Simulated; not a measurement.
# Li4O8, r2SCAN: a self-consistent calculation at fixed positions

Program: an electronic-structure code (development build), plane waves with its own PAW datasets. The cell is a known structure type with other elements put in, then strained and with its atoms displaced. It was generated, and needn't be a real material.

## Input

Lengths are in Å, energies in eV and positions fractional. Keys for the starting density, mixing and convergence are left out.

```yaml
crystal:
  lattice:
    - [4.747522, 0.011693, 0.023487]
    - [0.011823, 4.704427, -0.013892]
    - [-0.759933, -0.01597, 4.715685]
  atoms:
    - { symbol: Li, position: [0.295274, 0.046282, 0.208521] }
    - { symbol: Li, position: [0.716516, 0.53381, 0.318909] }
    - { symbol: Li, position: [0.714339, 0.983157, 0.75996] }
    - { symbol: Li, position: [0.293714, 0.428051, 0.756907] }
    - { symbol: O, position: [0.043293, 0.334973, 0.312239] }
    - { symbol: O, position: [0.936767, 0.835537, 0.177649] }
    - { symbol: O, position: [0.934299, 0.615926, 0.650964] }
    - { symbol: O, position: [0.08084, 0.114274, 0.813166] }
    - { symbol: O, position: [0.416608, 0.776062, 0.493063] }
    - { symbol: O, position: [0.492193, 0.245374, 0.020249] }
    - { symbol: O, position: [0.541563, 0.258306, 0.572874] }
    - { symbol: O, position: [0.410877, 0.740358, 0.980484] }
kpoints:
  mp_grid: { grid: [4, 4, 4], shift: [0.0, 0.5, 0.5] }
magnetization:
  spin_polarized: false
scf:
  occupations: { method: fermi_dirac }
  lower_state_search: "off"
hamiltonian:
  pseudopotentials: { kind: paw }
  xc: r2scan
basis:
  ecutwfc: 500
```

## Result

- Free energy: -5342.9406 eV per cell, -445.2450 eV per atom (its zero depends on the PAW datasets)
- Energy extrapolated to zero smearing: -5342.7274 eV per cell
- Valence electrons: 60
- k-points at the start of the run: 32
- Spin: not polarised

Electrons near each atom are the smooth valence density's integral over a sphere (radii in Å: Li 1.40, O 0.95). The spheres may overlap, only waves up to 11 Å⁻¹ are summed, and the values aren't ionic charges.

| Atom | Electrons |
|---|---|
| Li 1 | 5.03 |
| Li 2 | 4.43 |
| Li 3 | 4.42 |
| Li 4 | 5.56 |
| O 5 | 5.24 |
| O 6 | 5.21 |
| O 7 | 5.25 |
| O 8 | 5.27 |
| O 9 | 5.27 |
| O 10 | 5.37 |
| O 11 | 5.36 |
| O 12 | 5.26 |

Long-wave Fourier components of the smooth valence density, as the integral over the cell of the density times exp(-iG·r), in electrons:

| h k l | d, Å | Re | Im |
|---|---|---|---|
| 0 0 1 | 4.719 | -0.43 | 1.89 |
| 0 1 0 | 4.704 | 0.63 | -1.03 |
| 1 0 0 | 4.691 | -2.33 | -4.10 |
| 1 0 -1 | 3.618 | -1.83 | -0.90 |
| 0 1 -1 | 3.342 | 4.09 | -0.79 |
| 1 1 0 | 3.328 | -2.18 | -0.37 |
| 0 1 1 | 3.322 | 7.65 | -0.16 |
| 1 -1 0 | 3.315 | 0.98 | -3.38 |
| 1 0 1 | 3.097 | -0.56 | -5.70 |
| 1 1 -1 | 2.878 | 7.51 | 1.06 |
| 1 -1 -1 | 2.857 | 7.42 | 0.13 |
| 1 -1 1 | 2.588 | 3.40 | 0.45 |
| 1 1 1 | 2.585 | -0.91 | 3.36 |
| 0 0 2 | 2.360 | -1.49 | -2.89 |

This state isn't known to be the ground state.
